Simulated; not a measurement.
# Zr2Zn8, PBE: a self-consistent calculation at fixed positions

Program: an electronic-structure code (development build), plane waves with its own PAW datasets. The cell is a known structure type with other elements put in, then strained and with its atoms displaced. It was generated, and needn't be a real material.

## Input

Lengths are in Å, energies in eV and positions fractional. Keys for the starting density, mixing and convergence are left out.

```yaml
crystal:
  lattice:
    - [3.021915, 4.800797, 0.052561]
    - [2.963868, -4.765109, -0.039501]
    - [-0.012611, -0.054655, -5.729395]
  atoms:
    - { symbol: Zr, position: [0.739292, 0.261406, 0.73904] }
    - { symbol: Zr, position: [0.266012, 0.730128, 0.260764] }
    - { symbol: Zn, position: [0.141395, 0.842652, 0.738834] }
    - { symbol: Zn, position: [0.856444, 0.156934, 0.230524] }
    - { symbol: Zn, position: [0.404427, 0.60849, 0.733664] }
    - { symbol: Zn, position: [0.59679, 0.410839, 0.258583] }
    - { symbol: Zn, position: [0.230702, 0.228772, 0.011602] }
    - { symbol: Zn, position: [0.79441, 0.767373, 0.504807] }
    - { symbol: Zn, position: [0.774325, 0.788735, 0.010541] }
    - { symbol: Zn, position: [0.196381, 0.228779, 0.485996] }
kpoints:
  mp_grid: { grid: [4, 4, 3], shift: [0.5, 0.5, 0.5] }
magnetization:
  spin_polarized: false
scf:
  occupations: { method: methfessel_paxton, width: 0.0709 }
  lower_state_search: "off"
hamiltonian:
  pseudopotentials: { kind: paw }
  xc: pbe
basis:
  ecutwfc: 420
```

## Result

- Free energy: -34920.6646 eV per cell, -3492.0665 eV per atom (its zero depends on the PAW datasets)
- Energy extrapolated to zero smearing: -34920.6646 eV per cell
- Valence electrons: 120
- k-points at the start of the run: 24
- Spin: not polarised

Electrons near each atom are the smooth valence density's integral over a sphere (radii in Å: Zr 1.40, Zn 1.40). The spheres may overlap, only waves up to 11 Å⁻¹ are summed, and the values aren't ionic charges.

| Atom | Electrons |
|---|---|
| Zr 1 | 9.79 |
| Zr 2 | 9.82 |
| Zn 3 | 11.61 |
| Zn 4 | 11.70 |
| Zn 5 | 11.57 |
| Zn 6 | 11.64 |
| Zn 7 | 11.54 |
| Zn 8 | 11.67 |
| Zn 9 | 11.56 |
| Zn 10 | 11.63 |

Long-wave Fourier components of the smooth valence density, as its integral over the cell times exp(-iG·r), in electrons:

| h k l | d, Å | Re | Im |
|---|---|---|---|
| 0 0 1 | 5.729 | -2.45 | -2.10 |
| 1 0 0 | 5.101 | 3.53 | 0.30 |
| 0 1 0 | 5.047 | -0.80 | 0.82 |
| 1 -1 0 | 4.782 | 24.0 | 2.26 |
| 1 0 -1 | 3.836 | -11.1 | 1.45 |
| 0 1 1 | 3.799 | -10.4 | -1.32 |
| 1 0 1 | 3.784 | 8.05 | 1.44 |
| 0 1 -1 | 3.775 | 16.0 | -2.89 |
| 1 -1 -1 | 3.706 | -2.48 | 4.53 |
| 1 -1 1 | 3.637 | 3.71 | -1.22 |
| 1 1 0 | 2.993 | 13.9 | -0.33 |
| 0 0 2 | 2.864 | -10.5 | -5.30 |
| 2 -1 0 | 2.828 | 0.91 | 0.25 |
| 1 -2 0 | 2.800 | -5.54 | 0.61 |

This state isn't known to be the ground state.
